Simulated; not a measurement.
# SnSrCa2S4, PBEsol: a self-consistent calculation at fixed positions

Program: an electronic-structure code (development build), plane waves with its own PAW datasets. The cell is a known structure type with other elements put in, at an estimated volume, with no exact symmetry. It was generated, and needn't be a real material.

## Input

Lengths are in Å, energies in eV and positions fractional. Keys for the starting density, mixing and convergence are left out.

```yaml
crystal:
  lattice:
    - [-3.59957942, 3.52029625, 4.38097559]
    - [3.57519222, -3.54363214, 4.38009174]
    - [3.50225654, 3.44630925, -4.40060069]
  atoms:
    - { symbol: Sn, position: [0.037827, 0.04008, 0.031431] }
    - { symbol: Sr, position: [0.488876, 0.488818, 0.963101] }
    - { symbol: Ca, position: [0.25851, 0.713474, 0.50744] }
    - { symbol: Ca, position: [0.779796, 0.281756, 0.513907] }
    - { symbol: S, position: [0.052736, 0.988729, 0.403055] }
    - { symbol: S, position: [0.887189, 0.295784, 0.930912] }
    - { symbol: S, position: [0.647277, 0.677226, 0.592059] }
    - { symbol: S, position: [0.389466, 0.982956, 0.016123] }
kpoints:
  mp_grid: { grid: [4, 4, 4], shift: [0.0, 0.0, 0.5] }
magnetization:
  spin_polarized: false
scf:
  occupations: { method: fermi_dirac }
  lower_state_search: "off"
hamiltonian:
  pseudopotentials: { kind: paw }
  xc: pbesol
basis:
  ecutwfc: 420
```

## Result

- Free energy: -16578.1087 eV per cell, -2072.2636 eV per atom (its zero depends on the PAW datasets)
- Energy extrapolated to zero smearing: -16578.0445 eV per cell
- Valence electrons: 68
- k-points at the start of the run: 32
- Spin: not polarised

Electrons near each atom are the smooth valence density's integral over a sphere (radii in Å: Sn 1.40, Sr 1.40, Ca 1.40, S 1.32). The spheres may overlap, only waves up to 11 Å⁻¹ are summed, and the values aren't ionic charges.

| Atom | Electrons |
|---|---|
| Sn 1 | 12.43 |
| Sr 2 | 7.93 |
| Ca 3 | 8.63 |
| Ca 4 | 8.58 |
| S 5 | 5.31 |
| S 6 | 5.49 |
| S 7 | 5.36 |
| S 8 | 5.38 |

Long-wave Fourier components of the smooth valence density, as its integral over the cell times exp(-iG·r), in electrons:

| h k l | d, Å | Re | Im |
|---|---|---|---|
| 1 0 -1 | 5.520 | 6.41 | 0.96 |
| 0 1 0 | 5.489 | 6.53 | -2.85 |
| 0 1 -1 | 5.467 | 8.74 | -1.78 |
| 1 0 0 | 5.437 | 6.39 | -1.01 |
| 1 -1 0 | 5.034 | 4.20 | 1.17 |
| 0 0 1 | 4.896 | 3.43 | 1.79 |
| 1 1 -1 | 4.380 | -3.54 | -3.22 |
| 1 -1 -1 | 3.538 | 18.0 | 1.12 |
| 1 -1 1 | 3.482 | 13.6 | -3.50 |
| 2 0 -1 | 3.304 | 25.7 | 6.72 |
| 0 2 -1 | 3.304 | 23.3 | 6.17 |
| 1 1 -2 | 3.277 | 24.5 | -12.9 |
| 1 1 0 | 3.252 | 24.8 | -13.2 |
| 2 -1 -1 | 3.000 | 2.39 | 6.37 |

This state isn't known to be the ground state.
